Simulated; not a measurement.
# Sr7O8, PBE +U: a self-consistent calculation at fixed positions

Program: an electronic-structure code (development build), plane waves with its own PAW datasets. The cell is a crystal's, with a point defect. It was generated, and needn't be a real material.

## Input

Lengths are in Å, energies in eV and positions fractional. Keys for the starting density, mixing and convergence are left out.

```yaml
crystal:
  lattice:
    - [0.0, 5.23087086, 5.23087086]
    - [5.23087086, 0.0, 5.23087086]
    - [5.23087086, 5.23087086, 0.0]
  atoms:
    - { symbol: Sr, position: [0.009808919, 0.990191081, 0.490191081] }
    - { symbol: Sr, position: [0.990191081, 0.509808919, 0.009808919] }
    - { symbol: Sr, position: [0.999607895, 0.51999486, 0.48000514] }
    - { symbol: Sr, position: [0.500392105, 0.98000514, 0.01999486] }
    - { symbol: Sr, position: [0.509808919, 0.990191081, 0.490191081] }
    - { symbol: Sr, position: [0.490191081, 0.509808919, 0.009808919] }
    - { symbol: Sr, position: [0.500392105, 0.51999486, 0.48000514] }
    - { symbol: O, position: [0.25, 0.25, 0.25] }
    - { symbol: O, position: [0.25, 0.25, 0.75], spin: 1.0 }
    - { symbol: O, position: [0.25, 0.75, 0.25] }
    - { symbol: O, position: [0.25, 0.75, 0.75] }
    - { symbol: O, position: [0.75, 0.25, 0.25] }
    - { symbol: O, position: [0.75, 0.25, 0.75], spin: 1.0 }
    - { symbol: O, position: [0.75, 0.75, 0.25] }
    - { symbol: O, position: [0.75, 0.75, 0.75] }
kpoints:
  mp_grid: { grid: [3, 3, 3], shift: [0.0, 0.0, 0.0] }
magnetization:
  spin_polarized: true
scf:
  occupations: { method: fermi_dirac, width: 0.0422 }
hamiltonian:
  pseudopotentials: { kind: paw }
  xc: pbe
  hubbard:
    projectors: all-electron-ortho-atomic
    sites: [{ species: O, l: p, u_eff: 7.68 }]
basis:
  ecutwfc: 420
```

## Result

- Free energy: -29351.4328 eV per cell, -1956.7622 eV per atom (its zero depends on the PAW datasets)
- Energy extrapolated to zero smearing: -29351.4328 eV per cell
- Valence electrons: 118
- k-points at the start of the run: 10
- Spin: collinear
- Total spin moment of the cell: about 2.0 μB

Electrons near each atom are the smooth valence density's integral over a sphere (radii in Å: Sr 1.40, O 0.95). The spheres may overlap, only waves up to 11 Å⁻¹ are summed, and the values aren't ionic charges. The spin moments are the program's own, from other spheres that don't overlap.

| Atom | Electrons | Spin moment, μB |
|---|---|---|
| Sr 1 | 8.06 | 0.00 |
| Sr 2 | 8.06 | 0.00 |
| Sr 3 | 8.06 | 0.00 |
| Sr 4 | 8.06 | 0.00 |
| Sr 5 | 8.06 | 0.00 |
| Sr 6 | 8.06 | 0.00 |
| Sr 7 | 8.10 | 0.02 |
| O 8 | 5.71 | 0.00 |
| O 9 | 5.44 | 0.91 |
| O 10 | 5.72 | 0.01 |
| O 11 | 5.67 | 0.01 |
| O 12 | 5.67 | 0.01 |
| O 13 | 5.44 | 0.91 |
| O 14 | 5.73 | 0.01 |
| O 15 | 5.71 | 0.00 |

Long-wave Fourier components of the smooth valence density, as its integral over the cell times exp(-iG·r), in electrons:

| h k l | d, Å | Re | Im |
|---|---|---|---|
| 0 1 0 | 6.040 | -7.60 | 5.46 |
| 1 0 0 | 6.040 | -7.66 | 0.06 |
| 1 1 1 | 6.040 | -7.66 | 0.06 |
| 0 0 1 | 6.040 | -7.60 | -5.46 |
| 0 1 1 | 5.231 | -7.84 | 0.00 |
| 1 0 1 | 5.231 | -7.07 | 0.90 |
| 1 1 0 | 5.231 | -7.08 | -0.93 |
| 1 -1 0 | 3.699 | -5.77 | 0.70 |
| 0 1 -1 | 3.699 | -5.67 | -1.42 |
| 1 0 -1 | 3.699 | -5.78 | -0.73 |
| 1 2 1 | 3.699 | -5.78 | -0.73 |
| 2 1 1 | 3.699 | -5.15 | -0.03 |
| 1 1 2 | 3.699 | -5.77 | 0.70 |
| 0 2 1 | 3.154 | -4.83 | -1.09 |

This state isn't known to be the ground state.
